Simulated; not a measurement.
# LaH2, r2SCAN: a self-consistent calculation at fixed positions

Program: an electronic-structure code (development build), plane waves with its own PAW datasets. The cell is a known structure type with other elements put in, at an estimated volume. It was generated, and needn't be a real material.

## Input

Lengths are in Å, energies in eV and positions fractional. Keys for the starting density, mixing and convergence are left out.

```yaml
crystal:
  lattice:
    - [0.0, 2.609764, 2.609764]
    - [2.609764, 0.0, 2.609764]
    - [2.609764, 2.609764, 0.0]
  atoms:
    - { symbol: La, position: [0.0, 0.0, 0.0] }
    - { symbol: H, position: [0.25, 0.25, 0.25] }
    - { symbol: H, position: [0.75, 0.75, 0.75] }
kpoints:
  mp_grid: { grid: [6, 6, 6], shift: [0.0, 0.0, 0.0] }
magnetization:
  spin_polarized: false
scf:
  occupations: { method: fermi_dirac, width: 0.042 }
  lower_state_search: "off"
hamiltonian:
  pseudopotentials: { kind: paw }
  xc: r2scan
basis:
  ecutwfc: 500
```

## Result

- Free energy: -6298.1657 eV per cell, -2099.3886 eV per atom (its zero depends on the PAW datasets)
- Energy extrapolated to zero smearing: -6298.1639 eV per cell
- Valence electrons: 13
- k-points at the start of the run: 16
- Spin: not polarised

Electrons near each atom are the smooth valence density's integral over a sphere (radii in Å: La 1.40, H 0.66). The spheres may overlap, only waves up to 11 Å⁻¹ are summed, and the values aren't ionic charges.

| Atom | Electrons |
|---|---|
| La 1 | 8.37 |
| H 2 | 0.75 |
| H 3 | 0.75 |

Long-wave Fourier components of the smooth valence density, as its integral over the cell times exp(-iG·r), in electrons:

| h k l | d, Å | Re | Im |
|---|---|---|---|
| 0 0 1 | 3.014 | 4.02 | 0.00 |
| 0 1 0 | 3.014 | 4.02 | 0.00 |
| 1 0 0 | 3.014 | 4.02 | 0.00 |
| 1 1 1 | 3.014 | 4.02 | 0.00 |
| 0 1 1 | 2.610 | 1.66 | 0.00 |
| 1 0 1 | 2.610 | 1.66 | 0.00 |
| 1 1 0 | 2.610 | 1.66 | 0.00 |
| 0 1 -1 | 1.845 | 1.93 | 0.00 |
| 1 0 -1 | 1.845 | 1.93 | 0.00 |
| 1 1 2 | 1.845 | 1.93 | 0.00 |
| 1 2 1 | 1.845 | 1.93 | 0.00 |
| 1 -1 0 | 1.845 | 1.93 | 0.00 |
| 2 1 1 | 1.845 | 1.93 | 0.00 |
| 0 1 2 | 1.574 | 0.26 | 0.00 |

This state isn't known to be the ground state.
